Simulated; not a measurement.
# SeRuCu, HSE06: a self-consistent calculation at fixed positions

Program: an electronic-structure code (development build), plane waves with its own PAW datasets. The cell is a known structure type with other elements put in, then strained and with its atoms displaced. It was generated, and needn't be a real material.

## Input

Lengths are in Å, energies in eV and positions fractional. Keys for the starting density, mixing and convergence are left out.

```yaml
crystal:
  lattice:
    - [0.08697, 2.891287, 3.17514]
    - [3.059921, -0.033943, 3.296053]
    - [2.986922, 2.939201, 0.039056]
  atoms:
    - { symbol: Se, position: [3.2e-05, 0.964114, 0.04369] }
    - { symbol: Ru, position: [0.452035, 0.495113, 0.49527] }
    - { symbol: Cu, position: [0.266084, 0.244134, 0.288059] }
kpoints:
  mp_grid: { grid: [4, 3, 3], shift: [0, 0, 0] }
magnetization:
  spin_polarized: false
scf:
  occupations: { method: fermi_dirac }
hamiltonian:
  pseudopotentials: { kind: paw }
  xc: hse06
basis:
  ecutwfc: 420
```

## Result

The hybrid ran on the mesh above. Its free energy and density were then corrected to a 5×5×5 mesh, by adding the change that a PBE run showed between the two meshes.

- Free energy: -17972.1585 eV per cell, -5990.7195 eV per atom (its zero depends on the PAW datasets)
- Valence electrons: 51
- k-points at the start of the run: 19
- Spin: not polarised

Electrons near each atom are the smooth valence density's integral over a sphere (radii in Å: Se 1.40, Ru 1.40, Cu 1.40). The spheres may overlap, only waves up to 11 Å⁻¹ are summed, and the values aren't ionic charges.

| Atom | Electrons |
|---|---|
| Se 1 | 14.97 |
| Ru 2 | 14.85 |
| Cu 3 | 18.78 |

Long-wave Fourier components of the smooth valence density, as its integral over the cell times exp(-iG·r), in electrons:

| h k l | d, Å | Re | Im |
|---|---|---|---|
| 0 1 0 | 3.587 | 1.12 | -13.3 |
| 1 1 1 | 3.537 | 6.26 | 10.3 |
| 0 0 1 | 3.482 | -3.21 | -18.6 |
| 1 0 0 | 3.410 | -0.13 | -18.5 |
| 1 1 0 | 3.212 | 5.55 | 6.82 |
| 0 1 1 | 2.977 | 6.04 | 3.01 |
| 1 0 1 | 2.931 | 5.58 | 5.11 |
| 1 2 1 | 2.242 | 26.9 | 0.87 |
| 0 1 -1 | 2.195 | 26.0 | 7.39 |
| 2 1 1 | 2.137 | 24.4 | -1.16 |
| 1 0 -1 | 2.129 | 26.0 | 5.60 |
| 1 1 2 | 2.095 | 23.7 | -6.25 |
| 1 -1 0 | 2.083 | 25.7 | -1.73 |
| 1 2 0 | 1.949 | 1.99 | 12.6 |

This state isn't known to be the ground state.
